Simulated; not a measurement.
# S2Ga2Zr2, r2SCAN: a self-consistent calculation at fixed positions

Program: an electronic-structure code (development build), plane waves with its own PAW datasets. The cell is a known structure type with other elements put in, then strained and with its atoms displaced. It was generated, and needn't be a real material.

## Input

Lengths are in Å, energies in eV and positions fractional. Keys for the starting density, mixing and convergence are left out.

```yaml
crystal:
  lattice:
    - [3.502006, 0.102333, 0.009045]
    - [0.102333, 3.673744, 0.112631]
    - [0.020558, 0.255994, 8.064975]
  atoms:
    - { symbol: S, position: [0.008184, 0.577275, 0.621311] }
    - { symbol: S, position: [0.484343, 0.991606, 0.379121] }
    - { symbol: Ga, position: [0.045678, 0.00367, 0.019543] }
    - { symbol: Ga, position: [0.476008, 0.487933, 0.013193] }
    - { symbol: Zr, position: [0.086573, 0.561814, 0.271869] }
    - { symbol: Zr, position: [0.488446, 0.055324, 0.737724] }
kpoints:
  mp_grid: { grid: [5, 5, 3], shift: [0.5, 0.5, 0.5] }
magnetization:
  spin_polarized: false
scf:
  occupations: { method: gaussian, width: 0.2151 }
  lower_state_search: "off"
hamiltonian:
  pseudopotentials: { kind: paw }
  xc: r2scan
basis:
  ecutwfc: 500
```

## Result

- Free energy: -17787.6616 eV per cell, -2964.6103 eV per atom (its zero depends on the PAW datasets)
- Energy extrapolated to zero smearing: -17787.6315 eV per cell
- Valence electrons: 62
- k-points at the start of the run: 38
- Spin: not polarised

Electrons near each atom are the smooth valence density's integral over a sphere (radii in Å: S 1.32, Ga 1.40, Zr 1.40). The spheres may overlap, only waves up to 11 Å⁻¹ are summed, and the values aren't ionic charges.

| Atom | Electrons |
|---|---|
| S 1 | 5.48 |
| S 2 | 5.56 |
| Ga 3 | 12.54 |
| Ga 4 | 12.53 |
| Zr 5 | 10.29 |
| Zr 6 | 9.97 |

Long-wave Fourier components of the smooth valence density, as its integral over the cell times exp(-iG·r), in electrons:

| h k l | d, Å | Re | Im |
|---|---|---|---|
| 0 0 1 | 8.053 | 14.4 | -2.44 |
| 0 0 2 | 4.027 | 5.58 | -3.34 |
| 0 1 0 | 3.664 | 0.49 | 1.15 |
| 1 0 0 | 3.498 | -1.22 | -8.98 |
| 0 1 1 | 3.416 | 3.96 | 5.61 |
| 0 1 -1 | 3.259 | -3.63 | -9.90 |
| 1 0 1 | 3.211 | -3.98 | -11.2 |
| 1 0 -1 | 3.205 | 2.82 | 4.63 |
| 0 1 2 | 2.798 | -0.25 | 0.69 |
| 0 0 3 | 2.684 | 22.0 | -5.45 |
| 1 0 2 | 2.644 | 0.38 | -3.52 |
| 1 0 -2 | 2.637 | 0.44 | 2.08 |
| 0 1 -2 | 2.630 | -0.23 | -2.22 |
| 1 1 0 | 2.605 | 4.83 | 5.36 |

This state isn't known to be the ground state.
